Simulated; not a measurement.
# Rh3HoB2, r2SCAN: a self-consistent calculation at fixed positions

Program: an electronic-structure code (development build), plane waves with its own PAW datasets. The cell is a known structure type with other elements put in, at an estimated volume. It was generated, and needn't be a real material.

## Input

Lengths are in Å, energies in eV and positions fractional. Keys for the starting density, mixing and convergence are left out.

```yaml
crystal:
  lattice:
    - [5.41482619, 0.0, 0.0]
    - [-2.70741259, 4.68937933, 0.0]
    - [0.0, 0.0, 3.10194594]
  atoms:
    - { symbol: Rh, position: [0.5, 0.0, 0.5], spin: 1.0 }
    - { symbol: Rh, position: [0.5, 0.5, 0.5], spin: 1.0 }
    - { symbol: Rh, position: [0.0, 0.5, 0.5], spin: 1.0 }
    - { symbol: Ho, position: [0.0, 0.0, 0.0], spin: 4.0 }
    - { symbol: B, position: [0.3333, 0.6667, 0.0] }
    - { symbol: B, position: [0.6666, 0.3333, 0.0] }
kpoints:
  mp_grid: { grid: [4, 4, 6], shift: [0.0, 0.0, 0.5] }
magnetization:
  spin_polarized: true
scf:
  occupations: { method: fermi_dirac }
hamiltonian:
  pseudopotentials: { kind: paw }
  xc: r2scan
basis:
  ecutwfc: 500
```

## Result

- Free energy: -30895.5593 eV per cell, -5149.2599 eV per atom (its zero depends on the PAW datasets)
- Energy extrapolated to zero smearing: -30895.5106 eV per cell
- Valence electrons: 78
- k-points at the start of the run: 48 (the crystal's symmetry wasn't imposed)
- Spin: collinear
- Total spin moment of the cell: about 3.9 μB

Electrons near each atom are the smooth valence density's integral over a sphere (radii in Å: Rh 1.40, Ho 1.40, B 1.15). The spheres may overlap, only waves up to 11 Å⁻¹ are summed, and the values aren't ionic charges. The spin moments are the program's own, from other spheres that don't overlap.

| Atom | Electrons | Spin moment, μB |
|---|---|---|
| Rh 1 | 16.69 | -0.01 |
| Rh 2 | 16.69 | -0.01 |
| Rh 3 | 16.69 | 0.00 |
| Ho 4 | 18.84 | 3.90 |
| B 5 | 3.01 | -0.01 |
| B 6 | 3.01 | -0.01 |

Long-wave Fourier components of the smooth valence density, as its integral over the cell times exp(-iG·r), in electrons:

| h k l | d, Å | Re | Im |
|---|---|---|---|
| 0 1 0 | 4.689 | 0.89 | 0.00 |
| 1 0 0 | 4.689 | 0.89 | 0.00 |
| 1 -1 0 | 4.689 | 0.89 | 0.00 |
| 0 0 1 | 3.102 | -16.5 | 0.00 |
| 1 1 0 | 2.707 | 4.74 | 0.00 |
| 1 -2 0 | 2.707 | 4.74 | 0.00 |
| 2 -1 0 | 2.707 | 4.74 | 0.00 |
| 0 1 1 | 2.587 | 20.3 | 0.00 |
| 0 1 -1 | 2.587 | 20.3 | 0.00 |
| 1 0 1 | 2.587 | 20.3 | 0.00 |
| 1 0 -1 | 2.587 | 20.3 | 0.00 |
| 1 -1 1 | 2.587 | 20.3 | 0.00 |
| 1 -1 -1 | 2.587 | 20.3 | 0.00 |
| 0 2 0 | 2.345 | 35.0 | 0.00 |

This state isn't known to be the ground state. An open f shell has many self-consistent states, and a run often ends in a higher one.
